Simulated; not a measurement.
# P2Eu2Au2, PBE: a self-consistent calculation at fixed positions

Program: an electronic-structure code (development build), plane waves with its own PAW datasets. The cell is strained, with displaced atoms. It was generated, and needn't be a real material.

## Input

Lengths are in Å, energies in eV and positions fractional. Keys for the starting density, mixing and convergence are left out.

```yaml
crystal:
  lattice:
    - [4.363463, -0.009222, -0.003133]
    - [-2.189718, 3.697466, 0.090912]
    - [-0.005998, 0.197533, 8.245081]
  atoms:
    - { symbol: P, position: [0.363866, 0.680911, 0.241566] }
    - { symbol: P, position: [0.673483, 0.359329, 0.745605] }
    - { symbol: Eu, position: [0.986151, 0.007026, 0.993086] }
    - { symbol: Eu, position: [0.002731, 0.004268, 0.496909] }
    - { symbol: Au, position: [0.31495, 0.625095, 0.746961] }
    - { symbol: Au, position: [0.641559, 0.312586, 0.251551] }
kpoints:
  mp_grid: { grid: [5, 5, 3], shift: [0.0, 0.5, 0.5] }
magnetization:
  spin_polarized: false
scf:
  occupations: { method: fermi_dirac }
  lower_state_search: "off"
hamiltonian:
  pseudopotentials: { kind: paw }
  xc: pbe
basis:
  ecutwfc: 420
```

## Result

- Free energy: -45335.0868 eV per cell, -7555.8478 eV per atom (its zero depends on the PAW datasets)
- Energy extrapolated to zero smearing: -45334.2038 eV per cell
- Valence electrons: 82
- k-points at the start of the run: 38
- Spin: not polarised

Electrons near each atom are the smooth valence density's integral over a sphere (radii in Å: P 1.39, Eu 1.40, Au 1.40). The spheres may overlap, only waves up to 11 Å⁻¹ are summed, and the values aren't ionic charges.

| Atom | Electrons |
|---|---|
| P 1 | 4.68 |
| P 2 | 4.68 |
| Eu 3 | 14.72 |
| Eu 4 | 14.71 |
| Au 5 | 18.05 |
| Au 6 | 18.04 |

Long-wave Fourier components of the smooth valence density, as its integral over the cell times exp(-iG·r), in electrons:

| h k l | d, Å | Re | Im |
|---|---|---|---|
| 0 0 1 | 8.238 | -0.41 | 0.37 |
| 0 0 2 | 4.119 | -10.6 | 0.79 |
| 1 -1 0 | 3.763 | 8.99 | 2.30 |
| 1 0 0 | 3.749 | 5.66 | -0.79 |
| 0 1 0 | 3.690 | 4.95 | -3.43 |
| 1 -1 -1 | 3.456 | 19.4 | -0.32 |
| 1 0 1 | 3.443 | 18.3 | 4.85 |
| 0 1 1 | 3.429 | -17.1 | -4.52 |
| 1 -1 1 | 3.390 | -19.2 | 3.04 |
| 1 0 -1 | 3.383 | -18.0 | -2.62 |
| 0 1 -1 | 3.308 | 17.2 | 4.24 |
| 0 1 2 | 2.816 | 32.3 | 3.04 |
| 1 -1 -2 | 2.814 | 28.0 | -0.54 |
| 1 0 2 | 2.805 | 30.3 | 3.29 |

This state isn't known to be the ground state.
